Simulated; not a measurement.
# Ca4B4, PBE: a self-consistent calculation at fixed positions

Program: an electronic-structure code (development build), plane waves with its own PAW datasets. The cell is a known structure type with other elements put in, at an estimated volume, with no exact symmetry. It was generated, and needn't be a real material.

## Input

Lengths are in Å, energies in eV and positions fractional. Keys for the starting density, mixing and convergence are left out.

```yaml
crystal:
  lattice:
    - [3.99588806, -0.03855046, -0.02886707]
    - [2.05545479, -6.02685867, -0.04035151]
    - [0.04306616, -0.02591798, -6.00092762]
  atoms:
    - { symbol: Ca, position: [0.44924, 0.104606, 0.7562] }
    - { symbol: Ca, position: [0.55457, 0.887981, 0.254495] }
    - { symbol: B, position: [0.09818, 0.812697, 0.937281] }
    - { symbol: B, position: [0.904826, 0.19609, 0.444625] }
    - { symbol: B, position: [0.902567, 0.190362, 0.05797] }
    - { symbol: B, position: [0.09311, 0.801926, 0.558212] }
    - { symbol: Ca, position: [0.729237, 0.548475, 0.747009] }
    - { symbol: Ca, position: [0.28861, 0.453518, 0.244733] }
kpoints:
  mp_grid: { grid: [5, 3, 3], shift: [0.0, 0.0, 0.5] }
magnetization:
  spin_polarized: false
scf:
  occupations: { method: fermi_dirac }
  lower_state_search: "off"
hamiltonian:
  pseudopotentials: { kind: paw }
  xc: pbe
basis:
  ecutwfc: 420
```

## Result

- Free energy: -7886.7762 eV per cell, -985.8470 eV per atom (its zero depends on the PAW datasets)
- Energy extrapolated to zero smearing: -7886.6521 eV per cell
- Valence electrons: 52
- k-points at the start of the run: 23
- Spin: not polarised

Electrons near each atom are the smooth valence density's integral over a sphere (radii in Å: Ca 1.40, B 1.15). The spheres may overlap, only waves up to 11 Å⁻¹ are summed, and the values aren't ionic charges.

| Atom | Electrons |
|---|---|
| Ca 1 | 8.57 |
| Ca 2 | 8.56 |
| B 3 | 2.39 |
| B 4 | 2.36 |
| B 5 | 2.38 |
| B 6 | 2.39 |
| Ca 7 | 8.56 |
| Ca 8 | 8.55 |

Long-wave Fourier components of the smooth valence density, as its integral over the cell times exp(-iG·r), in electrons:

| h k l | d, Å | Re | Im |
|---|---|---|---|
| 0 1 0 | 6.007 | 0.62 | 0.40 |
| 0 0 1 | 6.000 | 0.16 | 0.12 |
| 0 1 1 | 4.263 | 2.12 | -0.18 |
| 0 1 -1 | 4.227 | -1.80 | -0.72 |
| 1 1 0 | 3.813 | -7.84 | -0.04 |
| 1 0 0 | 3.769 | -8.87 | 0.31 |
| 1 1 1 | 3.242 | 6.74 | -0.36 |
| 1 0 1 | 3.208 | -6.88 | 0.23 |
| 1 1 -1 | 3.195 | -6.56 | 1.09 |
| 1 0 -1 | 3.176 | 6.52 | -1.10 |
| 0 2 0 | 3.003 | 7.29 | 0.02 |
| 0 0 2 | 3.000 | -18.2 | 0.19 |
| 1 2 0 | 2.856 | -2.74 | -0.49 |
| 1 -1 0 | 2.802 | -2.09 | -0.08 |

This state isn't known to be the ground state.
